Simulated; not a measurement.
# La2N2, PBE: a self-consistent calculation at fixed positions

Program: an electronic-structure code (development build), plane waves with its own PAW datasets. The cell is strained, with displaced atoms. It was generated, and needn't be a real material.

## Input

Lengths are in Å, energies in eV and positions fractional. Keys for the starting density, mixing and convergence are left out.

```yaml
crystal:
  lattice:
    - [-2.537127, 5.194121, 2.594871]
    - [2.554668, 0.009211, 2.593989]
    - [2.576243, 2.622801, -0.012364]
  atoms:
    - { symbol: La, position: [0.000199, 0.08633, 0.940784] }
    - { symbol: La, position: [0.499788, 0.490553, 0.995176] }
    - { symbol: "N", position: [0.240445, 0.795778, 0.417137] }
    - { symbol: "N", position: [0.699871, 0.188634, 0.548462] }
kpoints:
  mp_grid: { grid: [3, 6, 6], shift: [0.5, 0.0, 0.0] }
magnetization:
  spin_polarized: false
scf:
  occupations: { method: fermi_dirac }
  lower_state_search: "off"
hamiltonian:
  pseudopotentials: { kind: paw }
  xc: pbe
basis:
  ecutwfc: 420
```

## Result

- Free energy: -13272.8518 eV per cell, -3318.2130 eV per atom (its zero depends on the PAW datasets)
- Energy extrapolated to zero smearing: -13272.8480 eV per cell
- Valence electrons: 32
- k-points at the start of the run: 56
- Spin: not polarised

Electrons near each atom are the smooth valence density's integral over a sphere (radii in Å: La 1.40, N 1.02). The spheres may overlap, only waves up to 11 Å⁻¹ are summed, and the values aren't ionic charges.

| Atom | Electrons |
|---|---|
| La 1 | 8.33 |
| La 2 | 8.45 |
| N 3 | 4.79 |
| N 4 | 4.82 |

Long-wave Fourier components of the smooth valence density, as its integral over the cell times exp(-iG·r), in electrons:

| h k l | d, Å | Re | Im |
|---|---|---|---|
| 1 0 0 | 5.957 | -1.23 | -0.24 |
| 1 0 1 | 3.154 | -2.36 | 0.84 |
| 0 1 0 | 3.129 | 1.81 | -2.39 |
| 0 1 1 | 3.102 | 0.49 | -1.04 |
| 0 0 1 | 3.011 | 1.44 | 0.90 |
| 1 1 1 | 2.992 | 1.40 | -2.74 |
| 2 0 0 | 2.979 | 1.71 | -2.53 |
| 1 -1 0 | 2.978 | 0.66 | 0.89 |
| 2 0 1 | 2.607 | 11.4 | 4.11 |
| 1 1 0 | 2.600 | 11.1 | -0.06 |
| 1 -1 -1 | 2.561 | 11.9 | 0.43 |
| 2 1 1 | 2.385 | 0.78 | -0.18 |
| 1 0 -1 | 2.381 | 2.57 | -0.63 |
| 2 -1 0 | 2.359 | -0.78 | 1.27 |

This state isn't known to be the ground state.
